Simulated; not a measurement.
# I4Tl2Ag2, PBE: a self-consistent calculation at fixed positions

Program: an electronic-structure code (development build), plane waves with its own PAW datasets. The cell is strained, with displaced atoms. It was generated, and needn't be a real material.

## Input

Lengths are in Å, energies in eV and positions fractional. Keys for the starting density, mixing and convergence are left out.

```yaml
crystal:
  lattice:
    - [-4.036032, 4.150728, 3.590306]
    - [4.273519, -4.026002, 3.713077]
    - [4.371846, 4.361816, -3.454508]
  atoms:
    - { symbol: I, position: [0.678645, 0.201703, 0.837435] }
    - { symbol: I, position: [0.203906, 0.345171, 0.5169] }
    - { symbol: I, position: [0.31675, 0.819632, 0.120184] }
    - { symbol: I, position: [0.86957, 0.691117, 0.549933] }
    - { symbol: Tl, position: [0.293549, 0.300583, 0.066049] }
    - { symbol: Tl, position: [0.752229, 0.732497, 0.013465] }
    - { symbol: Ag, position: [0.180187, 0.704313, 0.485661] }
    - { symbol: Ag, position: [0.781286, 0.265076, 0.44983] }
kpoints:
  mp_grid: { grid: [3, 3, 3], shift: [0.5, 0.5, 0.5] }
magnetization:
  spin_polarized: false
scf:
  occupations: { method: fermi_dirac, width: 0.0412 }
  lower_state_search: "off"
hamiltonian:
  pseudopotentials: { kind: paw }
  xc: pbe
basis:
  ecutwfc: 420
```

## Result

- Free energy: -68122.3085 eV per cell, -8515.2886 eV per atom (its zero depends on the PAW datasets)
- Energy extrapolated to zero smearing: -68122.3085 eV per cell
- Valence electrons: 132
- k-points at the start of the run: 14
- Spin: not polarised

Electrons near each atom are the smooth valence density's integral over a sphere (radii in Å: I 1.40, Tl 1.40, Ag 1.40). The spheres may overlap, only waves up to 11 Å⁻¹ are summed, and the values aren't ionic charges.

| Atom | Electrons |
|---|---|
| I 1 | 15.07 |
| I 2 | 15.19 |
| I 3 | 15.07 |
| I 4 | 15.40 |
| Tl 5 | 11.14 |
| Tl 6 | 11.14 |
| Ag 7 | 18.35 |
| Ag 8 | 18.08 |

Long-wave Fourier components of the smooth valence density, as its integral over the cell times exp(-iG·r), in electrons:

| h k l | d, Å | Re | Im |
|---|---|---|---|
| 0 0 1 | 6.292 | -22.7 | -3.47 |
| 1 -1 0 | 5.827 | -25.7 | -5.87 |
| 0 1 0 | 5.739 | -13.7 | 0.63 |
| 1 0 0 | 5.614 | 9.46 | -1.75 |
| 0 1 -1 | 5.452 | 10.7 | 3.11 |
| 1 0 -1 | 5.406 | -12.1 | -0.02 |
| 1 -1 -1 | 4.307 | 13.2 | -2.06 |
| 1 -1 1 | 4.245 | 21.7 | 2.15 |
| 1 1 -1 | 3.645 | 6.93 | -7.86 |
| 0 1 1 | 3.590 | 26.7 | 1.45 |
| 1 0 1 | 3.541 | -44.0 | 2.41 |
| 1 0 -2 | 3.386 | 44.2 | -6.95 |
| 0 1 -2 | 3.382 | -43.2 | 6.95 |
| 1 -2 0 | 3.373 | -31.5 | -1.39 |

This state isn't known to be the ground state.
